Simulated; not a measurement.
# Pd3Ti3As3, LDA: a self-consistent calculation at fixed positions

Program: an electronic-structure code (development build), plane waves with its own PAW datasets. The cell is a known structure type with other elements put in, then strained and with its atoms displaced. It was generated, and needn't be a real material.

## Input

Lengths are in Å, energies in eV and positions fractional. Keys for the starting density, mixing and convergence are left out.

```yaml
crystal:
  lattice:
    - [6.708835, -0.004671, 0.018658]
    - [-3.358463, 5.795299, -0.009946]
    - [0.010454, -0.000399, 3.755562]
  atoms:
    - { symbol: Pd, position: [0.253786, 0.024684, 0.535515] }
    - { symbol: Pd, position: [0.728917, 0.773553, 0.522049] }
    - { symbol: Pd, position: [0.035978, 0.267356, 0.442518] }
    - { symbol: Ti, position: [0.599694, 0.961286, 0.048367] }
    - { symbol: Ti, position: [0.4593, 0.424553, 0.994664] }
    - { symbol: Ti, position: [0.994194, 0.549544, 0.065355] }
    - { symbol: As, position: [0.315179, 0.640144, 0.486319] }
    - { symbol: As, position: [0.677016, 0.327786, 0.481503] }
    - { symbol: As, position: [0.005667, 0.006729, 0.036513] }
kpoints:
  mp_grid: { grid: [3, 3, 5], shift: [0.5, 0.5, 0.5] }
magnetization:
  spin_polarized: false
scf:
  occupations: { method: fermi_dirac, width: 0.0256 }
  lower_state_search: "off"
hamiltonian:
  pseudopotentials: { kind: paw }
  xc: lda
basis:
  ecutwfc: 420
```

## Result

- Free energy: -42210.3105 eV per cell, -4690.0345 eV per atom (its zero depends on the PAW datasets)
- Energy extrapolated to zero smearing: -42210.2981 eV per cell
- Valence electrons: 135
- k-points at the start of the run: 23
- Spin: not polarised

Electrons near each atom are the smooth valence density's integral over a sphere (radii in Å: Pd 1.40, Ti 1.40, As 1.40). The spheres may overlap, only waves up to 11 Å⁻¹ are summed, and the values aren't ionic charges.

| Atom | Electrons |
|---|---|
| Pd 1 | 17.48 |
| Pd 2 | 17.58 |
| Pd 3 | 17.84 |
| Ti 4 | 10.89 |
| Ti 5 | 10.83 |
| Ti 6 | 10.94 |
| As 7 | 14.61 |
| As 8 | 14.39 |
| As 9 | 14.66 |

Long-wave Fourier components of the smooth valence density, as its integral over the cell times exp(-iG·r), in electrons:

| h k l | d, Å | Re | Im |
|---|---|---|---|
| 1 -1 0 | 5.809 | 12.5 | 7.67 |
| 1 0 0 | 5.802 | 7.08 | -0.63 |
| 0 1 0 | 5.793 | 5.93 | -3.64 |
| 0 0 1 | 3.756 | -26.3 | -10.6 |
| 2 -1 0 | 3.354 | 4.02 | 9.57 |
| 1 -2 0 | 3.349 | 24.9 | -9.73 |
| 1 1 0 | 3.345 | 3.74 | -12.0 |
| 1 -1 1 | 3.161 | 9.79 | 2.77 |
| 1 0 1 | 3.159 | 5.19 | -2.45 |
| 0 1 -1 | 3.151 | 7.42 | -0.29 |
| 0 1 1 | 3.151 | -1.36 | 4.99 |
| 1 -1 -1 | 3.147 | -4.37 | -6.89 |
| 1 0 -1 | 3.146 | 1.65 | 12.3 |
| 2 -2 0 | 2.905 | -0.94 | 1.79 |

This state isn't known to be the ground state.
